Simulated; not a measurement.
# NBa2H, PBE: a self-consistent calculation at fixed positions

Program: an electronic-structure code (development build), plane waves with its own PAW datasets. The cell is strained, with displaced atoms. It was generated, and needn't be a real material.

## Input

Lengths are in Å, energies in eV and positions fractional. Keys for the starting density, mixing and convergence are left out.

```yaml
crystal:
  lattice:
    - [3.98232, -0.022215, 0.005378]
    - [-2.010399, 3.460616, -0.02417]
    - [0.021951, -2.341755, 6.80021]
  atoms:
    - { symbol: "N", position: [0.491187, 0.013184, 0.490058] }
    - { symbol: Ba, position: [0.230614, 0.502956, 0.726327] }
    - { symbol: Ba, position: [0.747894, 0.513178, 0.259546] }
    - { symbol: H, position: [0.987587, 0.997653, 0.007999] }
kpoints:
  mp_grid: { grid: [5, 6, 3], shift: [0.5, 0.0, 0.0] }
magnetization:
  spin_polarized: false
scf:
  occupations: { method: fermi_dirac }
  lower_state_search: "off"
hamiltonian:
  pseudopotentials: { kind: paw }
  xc: pbe
basis:
  ecutwfc: 420
```

## Result

- Free energy: -12300.8862 eV per cell, -3075.2216 eV per atom (its zero depends on the PAW datasets)
- Energy extrapolated to zero smearing: -12300.8853 eV per cell
- Valence electrons: 26
- k-points at the start of the run: 46
- Spin: not polarised

Electrons near each atom are the smooth valence density's integral over a sphere (radii in Å: N 1.02, Ba 1.40, H 0.66). The spheres may overlap, only waves up to 11 Å⁻¹ are summed, and the values aren't ionic charges.

| Atom | Electrons |
|---|---|
| N 1 | 4.62 |
| Ba 2 | 7.42 |
| Ba 3 | 7.42 |
| H 4 | 0.62 |

Long-wave Fourier components of the smooth valence density, as its integral over the cell times exp(-iG·r), in electrons:

| h k l | d, Å | Re | Im |
|---|---|---|---|
| 0 0 1 | 6.785 | -5.59 | -0.45 |
| 1 -1 0 | 3.412 | -3.21 | -0.52 |
| 0 1 -1 | 3.408 | -2.40 | 0.57 |
| 0 0 2 | 3.393 | -3.46 | -0.34 |
| 1 0 0 | 3.382 | -2.58 | -0.11 |
| 1 -1 1 | 3.289 | -3.27 | -0.52 |
| 1 0 -1 | 3.256 | -3.27 | -0.10 |
| 0 1 0 | 3.254 | -3.27 | 0.10 |
| 0 1 -2 | 2.872 | 10.4 | -1.49 |
| 1 -1 -1 | 2.853 | 10.5 | 0.81 |
| 1 0 1 | 2.840 | 10.3 | 1.11 |
| 1 -1 2 | 2.650 | -1.12 | -0.58 |
| 1 0 -2 | 2.629 | -1.60 | 0.31 |
| 0 1 1 | 2.616 | -1.68 | 0.04 |

This state isn't known to be the ground state.
